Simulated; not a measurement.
# Sb3AgHf2, a composed functional: a self-consistent calculation at fixed positions

Program: an electronic-structure code (development build), plane waves with its own PAW datasets. The cell is a known structure type with other elements put in, at an estimated volume. It was generated, and needn't be a real material.

## Input

Lengths are in Å, energies in eV and positions fractional. Keys for the starting density, mixing and convergence are left out.

```yaml
crystal:
  lattice:
    - [3.955097, 0.0, 0.0]
    - [0.0, 3.955097, 0.0]
    - [0.0, 0.0, 8.668112]
  atoms:
    - { symbol: Sb, position: [0.5, 0.5, 0.0] }
    - { symbol: Ag, position: [0.0, 0.0, 0.0] }
    - { symbol: Hf, position: [0.0, 0.5, 0.734] }
    - { symbol: Hf, position: [0.5, 0.0, 0.266] }
    - { symbol: Sb, position: [0.0, 0.5, 0.382] }
    - { symbol: Sb, position: [0.5, 0.0, 0.618] }
kpoints:
  mp_grid: { grid: [5, 5, 2], shift: [0.0, 0.0, 0.5] }
magnetization:
  spin_polarized: false
scf:
  occupations: { method: methfessel_paxton, width: 0.0299 }
  lower_state_search: "off"
hamiltonian:
  pseudopotentials: { kind: paw }
  xc:
    exchange: { pbe: { weight: 1.0, kappa: 0.747, mu: 0.2303 } }
    correlation: pbe
basis:
  ecutwfc: 420
```

## Result

- Free energy: -58545.2580 eV per cell, -9757.5430 eV per atom (its zero depends on the PAW datasets)
- Energy extrapolated to zero smearing: -58545.2579 eV per cell
- Valence electrons: 116
- k-points at the start of the run: 6
- Spin: not polarised

Electrons near each atom are the smooth valence density's integral over a sphere (radii in Å: Sb 1.40, Ag 1.40, Hf 1.40). The spheres may overlap, only waves up to 11 Å⁻¹ are summed, and the values aren't ionic charges.

| Atom | Electrons |
|---|---|
| Sb 1 | 13.28 |
| Ag 2 | 18.24 |
| Hf 3 | 23.90 |
| Hf 4 | 23.90 |
| Sb 5 | 13.24 |
| Sb 6 | 13.24 |

Long-wave Fourier components of the smooth valence density, as its integral over the cell times exp(-iG·r), in electrons:

| h k l | d, Å | Re | Im |
|---|---|---|---|
| 0 0 1 | 8.668 | 6.41 | 0.00 |
| 0 0 2 | 4.334 | -12.4 | 0.00 |
| 0 1 0 | 3.955 | 3.98 | 0.00 |
| 1 0 0 | 3.955 | 3.98 | 0.00 |
| 0 1 1 | 3.598 | 3.95 | -24.5 |
| 0 1 -1 | 3.598 | 3.95 | 24.5 |
| 1 0 1 | 3.598 | 3.95 | 24.5 |
| 1 0 -1 | 3.598 | 3.95 | -24.5 |
| 0 1 2 | 2.921 | 3.70 | -10.5 |
| 0 1 -2 | 2.921 | 3.70 | 10.5 |
| 1 0 2 | 2.921 | 3.70 | 10.5 |
| 1 0 -2 | 2.921 | 3.70 | -10.5 |
| 0 0 3 | 2.889 | 41.5 | 0.00 |
| 1 1 0 | 2.797 | -29.4 | 0.00 |

This state isn't known to be the ground state.
